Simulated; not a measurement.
# Ba2YO6Re, a composed functional: a self-consistent calculation at fixed positions

Program: an electronic-structure code (development build), plane waves with its own PAW datasets. The cell is a slab in vacuum. It was generated, and needn't be a real material.

## Input

Lengths are in Å, energies in eV and positions fractional. Keys for the starting density, mixing and convergence are left out.

```yaml
crystal:
  lattice:
    - [5.93251, 0.0, 0.0]
    - [2.907349, -5.238413, 0.0]
    - [0.0, 0.0, 20.6217554]
  atoms:
    - { symbol: Ba, position: [0.561029, 0.49938, 0.58585117] }
    - { symbol: Ba, position: [0.879851, 0.870081, 0.46159077] }
    - { symbol: "Y", position: [0.548756, 0.528872, 0.41218606] }
    - { symbol: O, position: [0.368946, 0.377966, 0.47055047] }
    - { symbol: O, position: [0.559856, 0.005014, 0.58527411] }
    - { symbol: O, position: [0.066694, 0.016692, 0.58678388] }
    - { symbol: O, position: [0.878818, 0.373709, 0.47022621] }
    - { symbol: O, position: [0.04154, 0.530152, 0.58781395] }
    - { symbol: O, position: [0.393297, 0.871322, 0.46778923] }
    - { symbol: Re, position: [0.205401, 0.196971, 0.52643314] }
kpoints:
  mp_grid: { grid: [4, 4, 1], shift: [0.5, 0.5, 0.0] }
magnetization:
  spin_polarized: false
scf:
  occupations: { method: fermi_dirac }
  lower_state_search: "off"
hamiltonian:
  pseudopotentials: { kind: paw }
  xc: { exchange: r2scan, correlation: pbe }
efield:
  axis: 3
  dipole_correction: true
basis:
  ecutwfc: 500
```

## Result

- Free energy: -30080.5371 eV per cell, -3008.0537 eV per atom (its zero depends on the PAW datasets)
- Energy extrapolated to zero smearing: -30080.4096 eV per cell
- Valence electrons: 82
- k-points at the start of the run: 8
- Spin: not polarised

Electrons near each atom are the smooth valence density's integral over a sphere (radii in Å: Ba 1.40, Y 1.40, O 0.95, Re 1.40). The spheres may overlap, only waves up to 11 Å⁻¹ are summed, and the values aren't ionic charges.

| Atom | Electrons |
|---|---|
| Ba 1 | 7.29 |
| Ba 2 | 7.31 |
| Y 3 | 9.16 |
| O 4 | 5.72 |
| O 5 | 5.48 |
| O 6 | 5.51 |
| O 7 | 5.73 |
| O 8 | 5.48 |
| O 9 | 5.70 |
| Re 10 | 13.38 |

Long-wave Fourier components of the smooth valence density, as its integral over the cell times exp(-iG·r), in electrons:

| h k l | d, Å | Re | Im |
|---|---|---|---|
| 0 0 1 | 20.622 | -74.4 | 5.45 |
| 0 0 2 | 10.311 | 54.6 | -8.69 |
| 0 0 3 | 6.874 | -29.7 | 7.96 |
| 0 1 0 | 5.238 | -4.40 | -8.46 |
| 1 0 0 | 5.187 | -4.44 | -7.38 |
| 0 0 4 | 5.155 | 7.20 | -2.98 |
| 1 1 0 | 5.137 | -2.72 | -10.0 |
| 0 1 1 | 5.077 | 6.06 | 12.6 |
| 0 1 -1 | 5.077 | 0.41 | 4.60 |
| 1 0 1 | 5.030 | 6.39 | 11.7 |
| 1 0 -1 | 5.030 | 0.40 | 3.67 |
| 1 1 1 | 4.985 | 3.35 | 4.51 |
| 1 1 -1 | 4.985 | 3.92 | 14.2 |
| 0 1 2 | 4.670 | -5.44 | -15.7 |

This state isn't known to be the ground state.
